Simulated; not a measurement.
# Cl12Ir4, a composed functional: a self-consistent calculation at fixed positions

Program: an electronic-structure code (development build), plane waves with its own PAW datasets. The cell is strained, with displaced atoms. It was generated, and needn't be a real material.

## Input

Lengths are in Å, energies in eV and positions fractional. Keys for the starting density, mixing and convergence are left out.

```yaml
crystal:
  lattice:
    - [-3.458798, 4.927461, -0.010007]
    - [3.467846, -0.014827, 10.364466]
    - [3.473156, 4.937633, -0.008759]
  atoms:
    - { symbol: Cl, position: [0.244941, 0.062895, 0.466495] }
    - { symbol: Cl, position: [0.791356, 0.076928, 0.992228] }
    - { symbol: Cl, position: [0.980767, 0.416565, 0.815648] }
    - { symbol: Cl, position: [0.435883, 0.425951, 0.269649] }
    - { symbol: Cl, position: [0.718463, 0.929194, 0.535712] }
    - { symbol: Cl, position: [0.205535, 0.92098, 0.02312] }
    - { symbol: Cl, position: [0.021276, 0.58689, 0.206355] }
    - { symbol: Cl, position: [0.550271, 0.588262, 0.756898] }
    - { symbol: Ir, position: [0.053172, 0.085068, 0.24331] }
    - { symbol: Ir, position: [0.186307, 0.413172, 0.067695] }
    - { symbol: Ir, position: [0.986373, 0.929785, 0.76293] }
    - { symbol: Ir, position: [0.790959, 0.584984, 0.975606] }
    - { symbol: Cl, position: [0.344415, 0.252276, 0.889009] }
    - { symbol: Cl, position: [0.909648, 0.240923, 0.361803] }
    - { symbol: Cl, position: [0.664806, 0.736609, 0.101627] }
    - { symbol: Cl, position: [0.059103, 0.745387, 0.692394] }
kpoints:
  mp_grid: { grid: [4, 2, 4], shift: [0.5, 0.0, 0.5] }
magnetization:
  spin_polarized: false
scf:
  occupations: { method: fermi_dirac }
  lower_state_search: "off"
hamiltonian:
  pseudopotentials: { kind: paw }
  xc: { exchange: { slater: 0.45, rpbe: 0.55 }, correlation: lda }
basis:
  ecutwfc: 420
```

## Result

- Free energy: -60388.8560 eV per cell, -3774.3035 eV per atom (its zero depends on the PAW datasets)
- Energy extrapolated to zero smearing: -60388.8518 eV per cell
- Valence electrons: 152
- k-points at the start of the run: 16
- Spin: not polarised

Electrons near each atom are the smooth valence density's integral over a sphere (radii in Å: Cl 1.28, Ir 1.40). The spheres may overlap, only waves up to 11 Å⁻¹ are summed, and the values aren't ionic charges.

| Atom | Electrons |
|---|---|
| Cl 1 | 6.96 |
| Cl 2 | 6.21 |
| Cl 3 | 6.33 |
| Cl 4 | 6.40 |
| Cl 5 | 6.29 |
| Cl 6 | 6.23 |
| Cl 7 | 6.31 |
| Cl 8 | 6.31 |
| Ir 9 | 16.43 |
| Ir 10 | 16.20 |
| Ir 11 | 16.39 |
| Ir 12 | 16.59 |
| Cl 13 | 6.24 |
| Cl 14 | 6.49 |
| Cl 15 | 6.49 |
| Cl 16 | 6.59 |

Long-wave Fourier components of the smooth valence density, as its integral over the cell times exp(-iG·r), in electrons:

| h k l | d, Å | Re | Im |
|---|---|---|---|
| 0 1 0 | 10.364 | 1.11 | -0.49 |
| 0 0 1 | 5.480 | 35.5 | -3.15 |
| 0 1 1 | 5.475 | -45.5 | 5.81 |
| 1 -1 0 | 5.467 | 39.9 | -1.27 |
| 1 0 0 | 5.460 | 43.2 | -2.17 |
| 0 2 0 | 5.182 | 31.1 | -3.20 |
| 1 0 1 | 4.933 | -3.14 | 0.39 |
| 1 -1 1 | 4.460 | 23.6 | -3.13 |
| 1 1 1 | 4.447 | -29.7 | 2.96 |
| 0 1 -1 | 4.391 | -4.21 | -1.15 |
| 1 -2 0 | 4.386 | -5.20 | -2.68 |
| 0 2 1 | 4.383 | -6.06 | -2.58 |
| 1 1 0 | 4.375 | -3.00 | -4.70 |
| 1 -2 1 | 3.580 | -3.31 | 0.34 |

This state isn't known to be the ground state.
